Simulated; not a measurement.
# Pd2Al3, ωPBEh: a self-consistent calculation at fixed positions

Program: an electronic-structure code (development build), plane waves with its own PAW datasets. The cell is a crystal's, with a point defect. It was generated, and needn't be a real material.

## Input

Lengths are in Å, energies in eV and positions fractional. Keys for the starting density, mixing and convergence are left out.

```yaml
crystal:
  lattice:
    - [2.792088, 4.721995, 0.035123]
    - [-2.666561, 4.649522, -0.0059]
    - [0.031827, 0.01309, 4.202703]
  atoms:
    - { symbol: Pd, position: [0.327769, 0.346782, 0.019961] }
    - { symbol: Pd, position: [0.65198, 0.670454, 0.001074] }
    - { symbol: Al, position: [0.498376, 0.521276, 0.452641] }
    - { symbol: Al, position: [0.532897, 0.972257, 0.512836] }
    - { symbol: Al, position: [0.999476, 0.493343, 0.463524] }
kpoints:
  mp_grid: { grid: [2, 2, 3], shift: [0, 0, 0] }
magnetization:
  spin_polarized: false
scf:
  occupations: { method: fermi_dirac, width: 0.1159 }
hamiltonian:
  pseudopotentials: { kind: paw }
  xc: wpbeh
basis:
  ecutwfc: 420
```

## Result

The hybrid ran on the mesh above. Its free energy and density were then corrected to a 4×4×4 mesh, by adding the change that a PBE run showed between the two meshes.

- Free energy: -15562.1093 eV per cell, -3112.4219 eV per atom (its zero depends on the PAW datasets)
- Valence electrons: 45
- k-points at the start of the run: 8
- Spin: not polarised

Electrons near each atom are the smooth valence density's integral over a sphere (radii in Å: Pd 1.40, Al 1.40). The spheres may overlap, only waves up to 11 Å⁻¹ are summed, and the values aren't ionic charges.

| Atom | Electrons |
|---|---|
| Pd 1 | 17.37 |
| Pd 2 | 17.46 |
| Al 3 | 2.31 |
| Al 4 | 2.20 |
| Al 5 | 2.17 |

Long-wave Fourier components of the smooth valence density, as its integral over the cell times exp(-iG·r), in electrons:

| h k l | d, Å | Re | Im |
|---|---|---|---|
| 1 0 0 | 4.771 | -17.2 | -0.69 |
| 1 1 0 | 4.684 | -14.9 | -0.36 |
| 0 1 0 | 4.662 | -17.1 | 1.29 |
| 0 0 1 | 4.202 | 25.1 | -2.51 |
| 1 0 1 | 3.179 | -13.3 | -0.07 |
| 1 1 1 | 3.137 | -8.80 | 0.61 |
| 0 1 -1 | 3.137 | -10.8 | -0.75 |
| 1 0 -1 | 3.128 | -10.6 | -1.66 |
| 1 1 -1 | 3.119 | -11.3 | -0.77 |
| 0 1 1 | 3.106 | -13.1 | 1.86 |
| 2 1 0 | 2.742 | 21.3 | 1.56 |
| 1 -1 0 | 2.728 | 21.3 | 2.69 |
| 1 2 0 | 2.680 | 21.0 | -0.94 |
| 2 0 0 | 2.385 | -8.13 | -1.10 |

This state isn't known to be the ground state.
